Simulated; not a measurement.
# HgAs2O6Tb, PBE: a self-consistent calculation at fixed positions

Program: an electronic-structure code (development build), plane waves with its own PAW datasets. The cell is a crystal's, with a point defect. It was generated, and needn't be a real material.

## Input

Lengths are in Å, energies in eV and positions fractional. Keys for the starting density, mixing and convergence are left out.

```yaml
crystal:
  lattice:
    - [5.318048, -0.033279, -0.012404]
    - [-2.687844, 4.475269, -0.176386]
    - [-0.012749, -0.216707, 5.304736]
  atoms:
    - { symbol: Hg, position: [0.007296, 0.017836, 0.999132] }
    - { symbol: As, position: [0.316672, 0.642326, 0.49534] }
    - { symbol: As, position: [0.664944, 0.32847, 0.485536] }
    - { symbol: O, position: [0.38495, 0.999511, 0.276986] }
    - { symbol: O, position: [0.997088, 0.372218, 0.284753] }
    - { symbol: O, position: [0.623663, 0.63069, 0.279881] }
    - { symbol: O, position: [0.001066, 0.628808, 0.699031] }
    - { symbol: O, position: [0.612217, 0.003603, 0.709488] }
    - { symbol: O, position: [0.378201, 0.374019, 0.717714] }
    - { symbol: Tb, position: [0.585031, 0.30067, 0.011044] }
kpoints:
  mp_grid: { grid: [4, 4, 4], shift: [0.5, 0.5, 0.0] }
magnetization:
  spin_polarized: false
scf:
  occupations: { method: fermi_dirac }
  lower_state_search: "off"
hamiltonian:
  pseudopotentials: { kind: paw }
  xc: pbe
basis:
  ecutwfc: 420
```

## Result

- Free energy: -36863.2022 eV per cell, -3686.3202 eV per atom (its zero depends on the PAW datasets)
- Energy extrapolated to zero smearing: -36862.8199 eV per cell
- Valence electrons: 105
- k-points at the start of the run: 32
- Spin: not polarised

Electrons near each atom are the smooth valence density's integral over a sphere (radii in Å: Hg 1.40, As 1.40, O 0.95, Tb 1.40). The spheres may overlap, only waves up to 11 Å⁻¹ are summed, and the values aren't ionic charges.

| Atom | Electrons |
|---|---|
| Hg 1 | 18.59 |
| As 2 | 14.74 |
| As 3 | 15.01 |
| O 4 | 5.76 |
| O 5 | 5.73 |
| O 6 | 5.68 |
| O 7 | 5.65 |
| O 8 | 5.68 |
| O 9 | 5.70 |
| Tb 10 | 17.64 |

Long-wave Fourier components of the smooth valence density, as its integral over the cell times exp(-iG·r), in electrons:

| h k l | d, Å | Re | Im |
|---|---|---|---|
| 0 0 1 | 5.291 | -0.10 | -2.77 |
| 1 -1 0 | 4.591 | -3.85 | -13.3 |
| 1 0 0 | 4.538 | -12.9 | 6.20 |
| 0 1 0 | 4.447 | -5.99 | -16.9 |
| 0 1 -1 | 3.550 | 24.0 | -14.2 |
| 1 -1 1 | 3.534 | 22.6 | -11.1 |
| 1 0 -1 | 3.527 | 11.4 | 4.90 |
| 1 -1 -1 | 3.405 | 23.3 | -12.8 |
| 1 0 1 | 3.368 | 14.2 | 7.42 |
| 0 1 1 | 3.275 | 20.6 | -11.7 |
| 2 -1 0 | 2.659 | 26.0 | 8.33 |
| 0 0 2 | 2.646 | 17.6 | -0.63 |
| 1 -2 0 | 2.604 | 27.2 | 0.45 |
| 1 1 0 | 2.575 | 24.5 | 7.66 |

This state isn't known to be the ground state.
